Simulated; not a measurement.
# Ni6MnO8, r2SCAN: a self-consistent calculation at fixed positions

Program: an electronic-structure code (development build), plane waves with its own PAW datasets. The cell matches entry 9013975 of the Crystallography Open Database, at 1.017 times its volume per atom.

## Input

Lengths are in Å, energies in eV and positions fractional. Keys for the starting density, mixing and convergence are left out.

```yaml
crystal:
  lattice:
    - [0.0, 4.18379121, 4.18379121]
    - [4.18379121, 0.0, 4.18379121]
    - [4.18379121, 4.18379121, 0.0]
  atoms:
    - { symbol: Ni, position: [0.5, 0.0, 0.0] }
    - { symbol: Ni, position: [0.5, 0.0, 0.5] }
    - { symbol: Ni, position: [0.0, 0.5, 0.5] }
    - { symbol: Ni, position: [0.0, 0.5, 0.0] }
    - { symbol: Ni, position: [0.5, 0.5, 0.0] }
    - { symbol: Ni, position: [0.0, 0.0, 0.5] }
    - { symbol: Mn, position: [0.0, 0.0, 0.0] }
    - { symbol: O, position: [0.25, 0.25, 0.25] }
    - { symbol: O, position: [0.75, 0.75, 0.75] }
    - { symbol: O, position: [0.769, 0.231, 0.231] }
    - { symbol: O, position: [0.231, 0.769, 0.231] }
    - { symbol: O, position: [0.231, 0.769, 0.769] }
    - { symbol: O, position: [0.769, 0.231, 0.769] }
    - { symbol: O, position: [0.231, 0.231, 0.769] }
    - { symbol: O, position: [0.769, 0.769, 0.231] }
kpoints:
  mp_grid: { grid: [4, 4, 4], shift: [0.0, 0.0, 0.0] }
magnetization:
  spin_polarized: false
scf:
  occupations: { method: fermi_dirac }
  lower_state_search: "off"
hamiltonian:
  pseudopotentials: { kind: paw }
  xc: r2scan
basis:
  ecutwfc: 500
```

## Result

- Free energy: -43515.5913 eV per cell, -2901.0394 eV per atom (its zero depends on the PAW datasets)
- Energy extrapolated to zero smearing: -43515.3030 eV per cell
- Valence electrons: 171
- k-points at the start of the run: 8
- Spin: not polarised

Electrons near each atom are the smooth valence density's integral over a sphere (radii in Å: Ni 1.38, Mn 1.40, O 0.95). The spheres may overlap, only waves up to 11 Å⁻¹ are summed, and the values aren't ionic charges.

| Atom | Electrons |
|---|---|
| Ni 1 | 17.63 |
| Ni 2 | 17.63 |
| Ni 3 | 17.63 |
| Ni 4 | 17.63 |
| Ni 5 | 17.63 |
| Ni 6 | 17.63 |
| Mn 7 | 15.79 |
| O 8 | 5.68 |
| O 9 | 5.68 |
| O 10 | 5.67 |
| O 11 | 5.67 |
| O 12 | 5.67 |
| O 13 | 5.67 |
| O 14 | 5.67 |
| O 15 | 5.67 |

Long-wave Fourier components of the smooth valence density, as its integral over the cell times exp(-iG·r), in electrons:

| h k l | d, Å | Re | Im |
|---|---|---|---|
| 0 0 1 | 4.831 | 16.4 | 0.00 |
| 0 1 0 | 4.831 | 16.4 | 0.00 |
| 1 0 0 | 4.831 | 16.4 | 0.00 |
| 1 1 1 | 4.831 | 16.4 | 0.00 |
| 0 1 1 | 4.184 | -18.1 | 0.00 |
| 1 0 1 | 4.184 | -18.1 | 0.00 |
| 1 1 0 | 4.184 | -18.1 | 0.00 |
| 0 1 -1 | 2.958 | -16.1 | 0.00 |
| 1 0 -1 | 2.958 | -16.1 | 0.00 |
| 1 1 2 | 2.958 | -16.1 | 0.00 |
| 1 2 1 | 2.958 | -16.1 | 0.00 |
| 1 -1 0 | 2.958 | -16.1 | 0.00 |
| 2 1 1 | 2.958 | -16.1 | 0.00 |
| 0 1 2 | 2.523 | 8.30 | 0.00 |

This state isn't known to be the ground state.
